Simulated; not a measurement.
# RhTiO3, r2SCAN: a self-consistent calculation at fixed positions

Program: an electronic-structure code (development build), plane waves with its own PAW datasets. The cell is a known structure type with other elements put in, at an estimated volume. It was generated, and needn't be a real material.

## Input

Lengths are in Å, energies in eV and positions fractional. Keys for the starting density, mixing and convergence are left out.

```yaml
crystal:
  lattice:
    - [3.565181, 0.0, 0.0]
    - [0.0, 3.565181, 0.0]
    - [0.0, 0.0, 3.565181]
  atoms:
    - { symbol: Rh, position: [0.0, 0.0, 0.0] }
    - { symbol: Ti, position: [0.5, 0.5, 0.5] }
    - { symbol: O, position: [0.0, 0.5, 0.5] }
    - { symbol: O, position: [0.5, 0.0, 0.5] }
    - { symbol: O, position: [0.5, 0.5, 0.0] }
kpoints:
  mp_grid: { grid: [5, 5, 5], shift: [0.5, 0.5, 0.5] }
magnetization:
  spin_polarized: false
scf:
  occupations: { method: fermi_dirac, width: 0.0107 }
  lower_state_search: "off"
hamiltonian:
  pseudopotentials: { kind: paw }
  xc: r2scan
basis:
  ecutwfc: 500
```

## Result

- Free energy: -10623.0296 eV per cell, -2124.6059 eV per atom (its zero depends on the PAW datasets)
- Energy extrapolated to zero smearing: -10623.0281 eV per cell
- Valence electrons: 47
- k-points at the start of the run: 10
- Spin: not polarised

Electrons near each atom are the smooth valence density's integral over a sphere (radii in Å: Rh 1.40, Ti 1.40, O 0.95). The spheres may overlap, only waves up to 11 Å⁻¹ are summed, and the values aren't ionic charges.

| Atom | Electrons |
|---|---|
| Rh 1 | 15.76 |
| Ti 2 | 14.28 |
| O 3 | 5.89 |
| O 4 | 5.89 |
| O 5 | 5.89 |

Long-wave Fourier components of the smooth valence density, as its integral over the cell times exp(-iG·r), in electrons:

| h k l | d, Å | Re | Im |
|---|---|---|---|
| 0 0 1 | 3.565 | -1.02 | 0.00 |
| 0 1 0 | 3.565 | -1.02 | 0.00 |
| 1 0 0 | 3.565 | -1.02 | 0.00 |
| 0 1 1 | 2.521 | 11.4 | 0.00 |
| 0 1 -1 | 2.521 | 11.4 | 0.00 |
| 1 0 1 | 2.521 | 11.4 | 0.00 |
| 1 0 -1 | 2.521 | 11.4 | 0.00 |
| 1 1 0 | 2.521 | 11.4 | 0.00 |
| 1 -1 0 | 2.521 | 11.4 | 0.00 |
| 1 1 1 | 2.058 | 11.6 | 0.00 |
| 1 1 -1 | 2.058 | 11.6 | 0.00 |
| 1 -1 1 | 2.058 | 11.6 | 0.00 |
| 1 -1 -1 | 2.058 | 11.6 | 0.00 |
| 0 0 2 | 1.783 | 17.5 | 0.00 |

This state isn't known to be the ground state.
